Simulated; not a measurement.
# C6NH7, a composed functional: a self-consistent calculation at fixed positions

Program: an electronic-structure code (development build), plane waves with its own PAW datasets. The system is an isolated atom, molecule or cluster in a periodic box.

## Input

Lengths are in Å, energies in eV and positions fractional. Keys for the starting density, mixing and convergence are left out.

```yaml
crystal:
  lattice:
    - [13.773188, 0.0, 0.0]
    - [0.0, 12.484683, 0.0]
    - [0.0, 0.0, 13.668271]
  atoms:
    - { symbol: C, position: [0.448026855, 0.424053098, 0.408271732] }
    - { symbol: C, position: [0.399389668, 0.480000084, 0.48713236] }
    - { symbol: C, position: [0.459655146, 0.558767925, 0.536246085] }
    - { symbol: C, position: [0.555185515, 0.574876317, 0.50545901] }
    - { symbol: C, position: [0.593820156, 0.514455341, 0.439218527] }
    - { symbol: C, position: [0.536918544, 0.442100691, 0.381396979] }
    - { symbol: "N", position: [0.408627477, 0.6176719, 0.621509962] }
    - { symbol: H, position: [0.401985946, 0.364490079, 0.376490118] }
    - { symbol: H, position: [0.330391411, 0.469964269, 0.505658194] }
    - { symbol: H, position: [0.598345355, 0.635509921, 0.555493789] }
    - { symbol: H, position: [0.669608589, 0.520549393, 0.414032698] }
    - { symbol: H, position: [0.570371218, 0.389254911, 0.332927478] }
    - { symbol: H, position: [0.360769561, 0.567846722, 0.649437079] }
    - { symbol: H, position: [0.462934369, 0.627769842, 0.667072522] }
kpoints:
  mp_grid: { grid: [1, 1, 1], shift: [0.0, 0.0, 0.0] }
magnetization:
  spin_polarized: false
scf:
  occupations: { method: methfessel_paxton, width: 0.151 }
  lower_state_search: "off"
hamiltonian:
  pseudopotentials: { kind: paw }
  xc:
    exchange: { pbe: { weight: 1.0, kappa: 0.492, mu: 0.1541 } }
    correlation: { pbe: { weight: 1.0, beta: 0.069 } }
basis:
  ecutwfc: 420
```

## Result

- Free energy: -1966.5482 eV per cell, -140.4677 eV per atom (its zero depends on the PAW datasets)
- Energy extrapolated to zero smearing: -1966.5482 eV per cell
- Valence electrons: 36
- k-points at the start of the run: 1
- Spin: not polarised

Electrons near each atom are the smooth valence density's integral over a sphere (radii in Å: C 1.06, N 1.02, H 0.66). The spheres may overlap, only waves up to 11 Å⁻¹ are summed, and the values aren't ionic charges.

| Atom | Electrons |
|---|---|
| C 1 | 4.81 |
| C 2 | 4.62 |
| C 3 | 4.53 |
| C 4 | 4.80 |
| C 5 | 4.80 |
| C 6 | 4.88 |
| N 7 | 5.41 |
| H 8 | 0.90 |
| H 9 | 1.00 |
| H 10 | 0.76 |
| H 11 | 0.85 |
| H 12 | 0.93 |
| H 13 | 1.02 |
| H 14 | 1.03 |

Long-wave Fourier components of the smooth valence density, as its integral over the cell times exp(-iG·r), in electrons:

| h k l | d, Å | Re | Im |
|---|---|---|---|
| 1 0 0 | 13.773 | -30.5 | -3.40 |
| 0 0 1 | 13.668 | -29.9 | -2.23 |
| 0 1 0 | 12.485 | -30.9 | 3.63 |
| 1 0 1 | 9.702 | 28.7 | 4.71 |
| 1 0 -1 | 9.702 | 21.7 | 0.38 |
| 1 1 0 | 9.250 | 26.6 | -0.43 |
| 1 -1 0 | 9.250 | 25.5 | 5.44 |
| 0 1 1 | 9.218 | 19.5 | -0.46 |
| 0 1 -1 | 9.218 | 32.3 | -5.89 |
| 1 1 1 | 7.661 | -19.1 | -0.01 |
| 1 1 -1 | 7.661 | -24.4 | 1.40 |
| 1 -1 1 | 7.661 | -30.4 | -8.93 |
| 1 -1 -1 | 7.661 | -13.5 | -0.27 |
| 2 0 0 | 6.887 | 17.3 | 5.03 |

This state isn't known to be the ground state.
